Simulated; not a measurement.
# Er2Cs2Se6Cu2, a composed functional: a self-consistent calculation at fixed positions

Program: an electronic-structure code (development build), plane waves with its own PAW datasets. The cell is a known structure type with other elements put in, at an estimated volume. It was generated, and needn't be a real material.

## Input

Lengths are in Å, energies in eV and positions fractional. Keys for the starting density, mixing and convergence are left out.

```yaml
crystal:
  lattice:
    - [4.10740338, 0.0, 0.0]
    - [2.05370219, -7.84378513, 0.0]
    - [0.0, 0.0, -10.85503873]
  atoms:
    - { symbol: Er, position: [0.0, 0.0, 0.0] }
    - { symbol: Er, position: [0.0, 0.0, 0.5] }
    - { symbol: Cs, position: [0.74096, 0.51808, 0.75] }
    - { symbol: Cs, position: [0.25904, 0.48192, 0.25] }
    - { symbol: Se, position: [0.38134, 0.23732, 0.94178] }
    - { symbol: Se, position: [0.61866, 0.76268, 0.44178] }
    - { symbol: Se, position: [0.61866, 0.76268, 0.05822] }
    - { symbol: Se, position: [0.38134, 0.23732, 0.55822] }
    - { symbol: Se, position: [0.05468, 0.89064, 0.75] }
    - { symbol: Se, position: [0.94532, 0.10936, 0.25] }
    - { symbol: Cu, position: [0.4601, 0.0798, 0.75] }
    - { symbol: Cu, position: [0.5399, 0.9202, 0.25] }
kpoints:
  mp_grid: { grid: [5, 3, 2], shift: [0.0, 0.0, 0.0] }
magnetization:
  spin_polarized: false
scf:
  occupations: { method: cold, width: 0.0912 }
  lower_state_search: "off"
hamiltonian:
  pseudopotentials: { kind: paw }
  xc:
    exchange: { pbe: { weight: 1.0, kappa: 0.986, mu: 0.2645 } }
    correlation: pbesol
basis:
  ecutwfc: 420
```

## Result

- Free energy: -82104.7148 eV per cell, -6842.0596 eV per atom (its zero depends on the PAW datasets)
- Energy extrapolated to zero smearing: -82104.7198 eV per cell
- Valence electrons: 196
- k-points at the start of the run: 16
- Spin: not polarised

Electrons near each atom are the smooth valence density's integral over a sphere (radii in Å: Er 1.40, Cs 1.40, Se 1.40, Cu 1.40). The spheres may overlap, only waves up to 11 Å⁻¹ are summed, and the values aren't ionic charges.

| Atom | Electrons |
|---|---|
| Er 1 | 19.96 |
| Er 2 | 19.96 |
| Cs 3 | 6.67 |
| Cs 4 | 6.67 |
| Se 5 | 15.06 |
| Se 6 | 15.06 |
| Se 7 | 15.06 |
| Se 8 | 15.06 |
| Se 9 | 15.06 |
| Se 10 | 15.06 |
| Cu 11 | 18.52 |
| Cu 12 | 18.52 |

Long-wave Fourier components of the smooth valence density, as its integral over the cell times exp(-iG·r), in electrons:

| h k l | d, Å | Re | Im |
|---|---|---|---|
| 0 1 0 | 7.844 | 85.7 | 0.00 |
| 0 1 1 | 6.358 | 17.9 | 0.00 |
| 0 1 -1 | 6.358 | -17.9 | 0.00 |
| 0 0 2 | 5.428 | 4.61 | 0.00 |
| 0 1 2 | 4.463 | -0.78 | 0.00 |
| 0 1 -2 | 4.463 | -0.78 | 0.00 |
| 1 0 0 | 3.974 | -11.5 | 0.00 |
| 1 1 0 | 3.974 | -11.5 | 0.00 |
| 0 2 0 | 3.922 | 14.5 | 0.00 |
| 1 0 1 | 3.731 | 19.6 | 0.00 |
| 1 0 -1 | 3.731 | -19.6 | 0.00 |
| 1 1 1 | 3.731 | -19.6 | 0.00 |
| 1 1 -1 | 3.731 | 19.6 | 0.00 |
| 0 2 1 | 3.688 | 7.11 | 0.00 |

This state isn't known to be the ground state.
